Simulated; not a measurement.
# TlSc3B, a composed functional: a self-consistent calculation at fixed positions

Program: an electronic-structure code (development build), plane waves with its own PAW datasets. The cell is a slab in vacuum. It was generated, and needn't be a real material.

## Input

Lengths are in Å, energies in eV and positions fractional. Keys for the starting density, mixing and convergence are left out.

```yaml
crystal:
  lattice:
    - [4.652336, 0.0, 0.0]
    - [-0.02178, -4.382413, 0.0]
    - [0.0, 0.0, 12.043056]
  atoms:
    - { symbol: Tl, position: [0.086928, 0.994153, 0.29978] }
    - { symbol: Sc, position: [0.507598, 0.040457, 0.114995] }
    - { symbol: Sc, position: [0.999325, 0.52966, 0.111886] }
    - { symbol: Sc, position: [0.469112, 0.512156, 0.290891] }
    - { symbol: B, position: [0.464005, 0.498263, 0.099271] }
kpoints:
  mp_grid: { grid: [4, 4, 1], shift: [0.0, 0.5, 0.0] }
magnetization:
  spin_polarized: false
scf:
  occupations: { method: methfessel_paxton, width: 0.0351 }
  lower_state_search: "off"
hamiltonian:
  pseudopotentials: { kind: paw }
  xc: { exchange: r2scan, correlation: pbe }
basis:
  ecutwfc: 500
```

## Result

- Free energy: -18032.5238 eV per cell, -3606.5048 eV per atom (its zero depends on the PAW datasets)
- Energy extrapolated to zero smearing: -18032.5241 eV per cell
- Valence electrons: 49
- k-points at the start of the run: 8
- Spin: not polarised

Electrons near each atom are the smooth valence density's integral over a sphere (radii in Å: Tl 1.40, Sc 1.40, B 1.15). The spheres may overlap, only waves up to 11 Å⁻¹ are summed, and the values aren't ionic charges.

| Atom | Electrons |
|---|---|
| Tl 1 | 11.44 |
| Sc 2 | 9.76 |
| Sc 3 | 9.58 |
| Sc 4 | 9.52 |
| B 5 | 3.02 |

Long-wave Fourier components of the smooth valence density, as its integral over the cell times exp(-iG·r), in electrons:

| h k l | d, Å | Re | Im |
|---|---|---|---|
| 0 0 1 | 12.043 | 11.8 | -37.5 |
| 0 0 2 | 6.021 | -13.7 | -10.0 |
| 1 0 0 | 4.652 | -2.13 | -6.91 |
| 0 1 0 | 4.382 | -1.00 | 0.33 |
| 1 0 1 | 4.340 | -8.67 | 3.06 |
| 1 0 -1 | 4.340 | 3.78 | 0.38 |
| 0 1 1 | 4.118 | -2.55 | -0.63 |
| 0 1 -1 | 4.118 | -3.53 | -0.76 |
| 0 0 3 | 4.014 | 3.32 | -4.11 |
| 1 0 2 | 3.682 | 3.26 | 7.35 |
| 1 0 -2 | 3.682 | -3.10 | 1.96 |
| 0 1 2 | 3.543 | -2.27 | 2.52 |
| 0 1 -2 | 3.543 | -0.33 | -4.06 |
| 1 -1 0 | 3.198 | 1.28 | -4.52 |

This state isn't known to be the ground state.
